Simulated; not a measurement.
# DyBAl2Ni2, r2SCAN: a self-consistent calculation at fixed positions

Program: an electronic-structure code (development build), plane waves with its own PAW datasets. The cell is a known structure type with other elements put in, then strained and with its atoms displaced. It was generated, and needn't be a real material.

## Input

Lengths are in Å, energies in eV and positions fractional. Keys for the starting density, mixing and convergence are left out.

```yaml
crystal:
  lattice:
    - [4.028402, -4.7e-05, -0.004529]
    - [-4.7e-05, 4.033503, 0.000978]
    - [-0.006089, 0.001315, 5.430714]
  atoms:
    - { symbol: Dy, position: [0.995962, 0.032173, 0.499268] }
    - { symbol: B, position: [0.967082, 0.991029, 0.990394] }
    - { symbol: Al, position: [0.482036, 0.45807, 0.237551] }
    - { symbol: Al, position: [0.472748, 0.533946, 0.775562] }
    - { symbol: Ni, position: [0.002904, 0.517932, 0.006168] }
    - { symbol: Ni, position: [0.514713, 0.992505, 0.01439] }
kpoints:
  mp_grid: { grid: [5, 5, 4], shift: [0.0, 0.0, 0.0] }
magnetization:
  spin_polarized: false
scf:
  occupations: { method: fermi_dirac }
  lower_state_search: standard
hamiltonian:
  pseudopotentials: { kind: paw }
  xc: r2scan
basis:
  ecutwfc: 500
```

## Result

- Free energy: -23543.5295 eV per cell, -3923.9216 eV per atom (its zero depends on the PAW datasets)
- Energy extrapolated to zero smearing: -23543.3465 eV per cell
- Valence electrons: 65
- k-points at the start of the run: 51
- Spin: not polarised

Electrons near each atom are the smooth valence density's integral over a sphere (radii in Å: Dy 1.40, B 1.15, Al 1.40, Ni 1.38). The spheres may overlap, only waves up to 11 Å⁻¹ are summed, and the values aren't ionic charges.

| Atom | Electrons |
|---|---|
| Dy 1 | 17.82 |
| B 2 | 3.03 |
| Al 3 | 2.49 |
| Al 4 | 2.45 |
| Ni 5 | 18.24 |
| Ni 6 | 18.30 |

Long-wave Fourier components of the smooth valence density, as its integral over the cell times exp(-iG·r), in electrons:

| h k l | d, Å | Re | Im |
|---|---|---|---|
| 0 0 1 | 5.431 | 18.7 | -2.09 |
| 0 1 0 | 4.034 | 14.4 | -0.54 |
| 1 0 0 | 4.028 | 14.6 | 1.56 |
| 1 0 -1 | 3.239 | -12.0 | 0.22 |
| 0 1 1 | 3.239 | -11.9 | 4.35 |
| 0 1 -1 | 3.237 | -11.4 | 5.76 |
| 1 0 1 | 3.232 | -11.7 | 1.78 |
| 1 -1 0 | 2.850 | -12.7 | 3.66 |
| 1 1 0 | 2.850 | -12.6 | 0.79 |
| 0 0 2 | 2.715 | 37.8 | -3.03 |
| 1 -1 -1 | 2.526 | -34.3 | -3.30 |
| 1 1 -1 | 2.525 | -34.6 | 2.82 |
| 1 1 1 | 2.522 | -34.3 | 6.04 |
| 1 -1 1 | 2.522 | -34.2 | -0.14 |

This state isn't known to be the ground state.
